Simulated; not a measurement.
# B2Pr2Pd6, a composed functional: a self-consistent calculation at fixed positions

Program: an electronic-structure code (development build), plane waves with its own PAW datasets. The cell is a slab in vacuum. It was generated, and needn't be a real material.

## Input

Lengths are in Å, energies in eV and positions fractional. Keys for the starting density, mixing and convergence are left out.

```yaml
crystal:
  lattice:
    - [4.08294, 0.0, 0.0]
    - [0.100146, 4.380206, 0.0]
    - [0.0, 0.0, 19.140092]
  atoms:
    - { symbol: B, position: [0.502904, 0.477714, 0.054578] }
    - { symbol: B, position: [0.470355, 0.473318, 0.263972] }
    - { symbol: Pr, position: [0.960765, 0.979029, 0.155278] }
    - { symbol: Pr, position: [0.937598, 0.917266, 0.371269] }
    - { symbol: Pd, position: [0.470452, 0.468041, 0.159138] }
    - { symbol: Pd, position: [0.407273, 0.452175, 0.370436] }
    - { symbol: Pd, position: [0.006285, 0.495931, 0.050809] }
    - { symbol: Pd, position: [0.944917, 0.446403, 0.265932] }
    - { symbol: Pd, position: [0.473218, 7.0e-06, 0.055221] }
    - { symbol: Pd, position: [0.469632, 0.950223, 0.266663] }
kpoints:
  mp_grid: { grid: [5, 4, 1], shift: [0.5, 0.5, 0.0] }
magnetization:
  spin_polarized: false
scf:
  occupations: { method: fermi_dirac, width: 0.0151 }
  lower_state_search: "off"
hamiltonian:
  pseudopotentials: { kind: paw }
  xc: { exchange: pbe, correlation: vwn5 }
basis:
  ecutwfc: 420
```

## Result

- Free energy: -56475.3324 eV per cell, -5647.5332 eV per atom (its zero depends on the PAW datasets)
- Energy extrapolated to zero smearing: -56475.3141 eV per cell
- Valence electrons: 140
- k-points at the start of the run: 10
- Spin: not polarised

Electrons near each atom are the smooth valence density's integral over a sphere (radii in Å: B 1.15, Pr 1.40, Pd 1.40). The spheres may overlap, only waves up to 11 Å⁻¹ are summed, and the values aren't ionic charges.

| Atom | Electrons |
|---|---|
| B 1 | 3.19 |
| B 2 | 3.50 |
| Pr 3 | 10.63 |
| Pr 4 | 10.55 |
| Pd 5 | 17.80 |
| Pd 6 | 17.51 |
| Pd 7 | 17.56 |
| Pd 8 | 17.79 |
| Pd 9 | 17.46 |
| Pd 10 | 17.65 |

Long-wave Fourier components of the smooth valence density, as its integral over the cell times exp(-iG·r), in electrons:

| h k l | d, Å | Re | Im |
|---|---|---|---|
| 0 0 1 | 19.140 | 28.3 | -98.5 |
| 0 0 2 | 9.570 | -20.3 | -13.1 |
| 0 0 3 | 6.380 | 23.4 | -17.8 |
| 0 0 4 | 4.785 | -3.21 | -29.1 |
| 0 1 0 | 4.380 | -16.6 | -3.30 |
| 0 1 1 | 4.270 | -2.79 | 10.7 |
| 0 1 -1 | 4.270 | 2.25 | -13.5 |
| 1 0 0 | 4.082 | -14.9 | -6.53 |
| 1 0 1 | 3.992 | -4.46 | 12.1 |
| 1 0 -1 | 3.992 | 2.03 | -11.8 |
| 0 1 2 | 3.983 | 1.37 | -0.11 |
| 0 1 -2 | 3.983 | 4.61 | 1.91 |
| 0 0 5 | 3.828 | 0.81 | -16.9 |
| 1 0 2 | 3.755 | 6.59 | -1.21 |

This state isn't known to be the ground state.
